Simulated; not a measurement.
# EuIn2As2Tl3Cr, r2SCAN +U: a self-consistent calculation at fixed positions

Program: an electronic-structure code (development build), plane waves with its own PAW datasets. The cell is a stack of two films. It was generated, and needn't be a real material.

## Input

Lengths are in Å, energies in eV and positions fractional. Keys for the starting density, mixing and convergence are left out.

```yaml
crystal:
  lattice:
    - [3.994957, 0.030848, 0.077946]
    - [2.024194, 3.420125, 0.029775]
    - [0.341646, -0.046553, 18.376217]
  atoms:
    - { symbol: Eu, position: [0.729026, 0.582445, 0.16246] }
    - { symbol: In, position: [0.682354, 0.60233, 0.507269] }
    - { symbol: In, position: [0.329154, 0.296465, 0.371938] }
    - { symbol: As, position: [0.380226, 0.267359, 0.049296] }
    - { symbol: As, position: [0.026383, 0.931509, 0.278394] }
    - { symbol: Tl, position: [0.035156, 0.479768, 0.923357] }
    - { symbol: Tl, position: [0.701495, 0.12236, 0.802928] }
    - { symbol: Cr, position: [0.990521, 0.512434, 0.729101] }
    - { symbol: Tl, position: [0.392544, 0.785729, 0.654653] }
kpoints:
  mp_grid: { grid: [5, 5, 1], shift: [0.5, 0.0, 0.0] }
magnetization:
  spin_polarized: false
scf:
  occupations: { method: fermi_dirac }
hamiltonian:
  pseudopotentials: { kind: paw }
  xc: r2scan
  hubbard:
    projectors: all-electron-ortho-atomic
    sites:
      - { species: Cr, l: d, u_eff: 3.11 }
      - { species: Eu, l: f, u_eff: 4.64 }
basis:
  ecutwfc: 500
```

## Result

- Free energy: -67477.9247 eV per cell, -7497.5472 eV per atom (its zero depends on the PAW datasets)
- Energy extrapolated to zero smearing: -67477.8455 eV per cell
- Valence electrons: 126
- k-points at the start of the run: 13
- Spin: not polarised

Electrons near each atom are the smooth valence density's integral over a sphere (radii in Å: Eu 1.40, In 1.40, As 1.40, Tl 1.40, Cr 1.40). The spheres may overlap, only waves up to 11 Å⁻¹ are summed, and the values aren't ionic charges.

| Atom | Electrons |
|---|---|
| Eu 1 | 14.54 |
| In 2 | 11.31 |
| In 3 | 11.31 |
| As 4 | 13.97 |
| As 5 | 14.07 |
| Tl 6 | 11.26 |
| Tl 7 | 11.48 |
| Cr 8 | 13.39 |
| Tl 9 | 11.46 |

Eigenvalues of the Hubbard occupation matrices (for one spin):

- Eu 1 4f: 0.00 0.01 0.03 0.04 1.00 1.00 1.00
- Cr 8 3d: 0.06 0.08 0.79 0.81 0.87

Long-wave Fourier components of the smooth valence density, as its integral over the cell times exp(-iG·r), in electrons:

| h k l | d, Å | Re | Im |
|---|---|---|---|
| 0 0 1 | 18.366 | 5.05 | 0.25 |
| 0 0 2 | 9.183 | -17.1 | -3.69 |
| 0 0 3 | 6.122 | 5.79 | -10.5 |
| 0 0 4 | 4.591 | 7.82 | -0.41 |
| 0 0 5 | 3.673 | -12.9 | 5.17 |
| 1 1 0 | 3.468 | -18.9 | 0.42 |
| 1 1 1 | 3.427 | -10.2 | 5.24 |
| 1 0 0 | 3.421 | 3.34 | 2.97 |
| 0 1 0 | 3.404 | -20.0 | -2.00 |
| 1 1 -1 | 3.389 | -11.0 | 21.9 |
| 1 0 1 | 3.385 | 0.45 | 1.78 |
| 0 1 -1 | 3.351 | -2.07 | -7.69 |
| 0 1 1 | 3.344 | -5.81 | -21.7 |
| 1 0 -1 | 3.341 | 7.65 | -2.26 |

This state isn't known to be the ground state.
